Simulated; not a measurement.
# K4P2S8Pd2, a composed functional: a self-consistent calculation at fixed positions

Program: an electronic-structure code (development build), plane waves with its own PAW datasets. The cell is disordered. It was generated, and needn't be a real material.

## Input

Lengths are in Å, energies in eV and positions fractional. Keys for the starting density, mixing and convergence are left out.

```yaml
crystal:
  lattice:
    - [7.662616, -0.084958, 0.007627]
    - [-0.371188, 6.680937, -0.321911]
    - [-0.348949, -0.868011, 7.960046]
  atoms:
    - { symbol: K, position: [0.488895, 0.313611, 0.667038] }
    - { symbol: K, position: [0.410025, 0.779748, 0.408637] }
    - { symbol: P, position: [0.670331, 0.137791, 0.063967] }
    - { symbol: P, position: [0.947297, 0.27516, 0.75414] }
    - { symbol: S, position: [0.945847, 0.008256, 0.939876] }
    - { symbol: S, position: [0.023621, 0.758282, 0.125842] }
    - { symbol: S, position: [0.81298, 0.211067, 0.373085] }
    - { symbol: S, position: [0.18694, 0.149031, 0.374348] }
    - { symbol: S, position: [0.723048, 0.949548, 0.685024] }
    - { symbol: S, position: [0.828684, 0.839516, 0.365289] }
    - { symbol: Pd, position: [0.714295, 0.683488, 0.936616] }
    - { symbol: Pd, position: [0.886068, 0.601487, 0.603932] }
    - { symbol: K, position: [0.228098, 0.367391, 0.059909] }
    - { symbol: K, position: [0.314565, 0.839081, 0.869791] }
    - { symbol: S, position: [0.061879, 0.963916, 0.593117] }
    - { symbol: S, position: [0.784356, 0.489043, 0.202023] }
kpoints:
  mp_grid: { grid: [3, 3, 3], shift: [0.5, 0.5, 0.0] }
magnetization:
  spin_polarized: false
scf:
  occupations: { method: fermi_dirac }
  lower_state_search: "off"
hamiltonian:
  pseudopotentials: { kind: paw }
  xc: { exchange: { rpbe: 0.52, pbe: 0.48 }, correlation: pbe }
basis:
  ecutwfc: 420
```

## Result

- Free energy: -28855.1636 eV per cell, -1803.4477 eV per atom (its zero depends on the PAW datasets)
- Energy extrapolated to zero smearing: -28854.9702 eV per cell
- Valence electrons: 130
- k-points at the start of the run: 14
- Spin: not polarised

Electrons near each atom are the smooth valence density's integral over a sphere (radii in Å: K 1.40, P 1.39, S 1.32, Pd 1.40). The spheres may overlap, only waves up to 11 Å⁻¹ are summed, and the values aren't ionic charges.

| Atom | Electrons |
|---|---|
| K 1 | 7.84 |
| K 2 | 7.83 |
| P 3 | 4.06 |
| P 4 | 4.14 |
| S 5 | 5.20 |
| S 6 | 5.15 |
| S 7 | 5.06 |
| S 8 | 5.11 |
| S 9 | 5.16 |
| S 10 | 5.15 |
| Pd 11 | 17.03 |
| Pd 12 | 17.03 |
| K 13 | 7.85 |
| K 14 | 7.85 |
| S 15 | 5.15 |
| S 16 | 5.13 |

Long-wave Fourier components of the smooth valence density, as its integral over the cell times exp(-iG·r), in electrons:

| h k l | d, Å | Re | Im |
|---|---|---|---|
| 0 0 1 | 7.909 | 1.07 | 14.1 |
| 1 0 0 | 7.636 | 16.2 | 26.5 |
| 0 1 0 | 6.602 | -3.41 | 21.2 |
| 1 0 -1 | 5.643 | 2.61 | 1.26 |
| 0 1 -1 | 5.510 | 5.19 | 7.05 |
| 1 0 1 | 5.355 | -14.6 | 0.01 |
| 1 -1 0 | 5.187 | 14.7 | -14.5 |
| 1 1 0 | 4.821 | -16.1 | -8.59 |
| 0 1 1 | 4.718 | -9.24 | 1.97 |
| 1 -1 1 | 4.523 | 20.5 | 12.7 |
| 1 1 -1 | 4.416 | -2.21 | 5.54 |
| 1 -1 -1 | 4.173 | 2.08 | 5.16 |
| 0 0 2 | 3.955 | 13.9 | -1.25 |
| 1 1 1 | 3.871 | -1.99 | -6.75 |

This state isn't known to be the ground state.
